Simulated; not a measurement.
# SnTbPd2, a composed functional: a self-consistent calculation at fixed positions

Program: an electronic-structure code (development build), plane waves with its own PAW datasets. The cell is a crystal's, with a point defect. It was generated, and needn't be a real material.

## Input

Lengths are in Å, energies in eV and positions fractional. Keys for the starting density, mixing and convergence are left out.

```yaml
crystal:
  lattice:
    - [0.032184, 3.349475, 3.434686]
    - [3.395421, -0.002051, 3.468921]
    - [3.376546, 3.364836, 0.016824]
  atoms:
    - { symbol: Sn, position: [0.499414, 0.485896, 0.496402] }
    - { symbol: Tb, position: [0.990884, 0.987519, 0.006817] }
    - { symbol: Pd, position: [0.241848, 0.268095, 0.225875] }
    - { symbol: Pd, position: [0.760218, 0.757015, 0.746959] }
kpoints:
  mp_grid: { grid: [5, 5, 5], shift: [0.5, 0.5, 0.0] }
magnetization:
  spin_polarized: false
scf:
  occupations: { method: fermi_dirac }
  lower_state_search: "off"
hamiltonian:
  pseudopotentials: { kind: paw }
  xc: { exchange: { rpw86: 0.65, rpbe: 0.35 }, correlation: lyp }
basis:
  ecutwfc: 420
```

## Result

- Free energy: -30037.9586 eV per cell, -7509.4897 eV per atom (its zero depends on the PAW datasets)
- Energy extrapolated to zero smearing: -30037.7259 eV per cell
- Valence electrons: 69
- k-points at the start of the run: 63
- Spin: not polarised

Electrons near each atom are the smooth valence density's integral over a sphere (radii in Å: Sn 1.40, Tb 1.40, Pd 1.40). The spheres may overlap, only waves up to 11 Å⁻¹ are summed, and the values aren't ionic charges.

| Atom | Electrons |
|---|---|
| Sn 1 | 12.34 |
| Tb 2 | 17.00 |
| Pd 3 | 17.36 |
| Pd 4 | 17.36 |

Long-wave Fourier components of the smooth valence density, as its integral over the cell times exp(-iG·r), in electrons:

| h k l | d, Å | Re | Im |
|---|---|---|---|
| 0 1 0 | 3.935 | 2.95 | 0.29 |
| 1 1 1 | 3.932 | 1.45 | 0.15 |
| 0 0 1 | 3.907 | 5.73 | -0.67 |
| 1 0 0 | 3.883 | 5.47 | 0.74 |
| 1 1 0 | 3.443 | -3.92 | 4.79 |
| 0 1 1 | 3.370 | -3.89 | 1.29 |
| 1 0 1 | 3.358 | -3.57 | -1.57 |
| 1 2 1 | 2.426 | 35.0 | 1.45 |
| 0 1 -1 | 2.410 | 34.7 | -1.51 |
| 2 1 1 | 2.398 | 34.5 | 2.06 |
| 1 0 -1 | 2.390 | 34.7 | -0.90 |
| 1 1 2 | 2.383 | 34.3 | 2.94 |
| 1 -1 0 | 2.374 | 34.3 | 0.60 |
| 1 2 0 | 2.078 | 2.71 | 0.70 |

A later search on this cell and these settings reached a state 30 meV per atom lower, so the state above isn't the ground state.
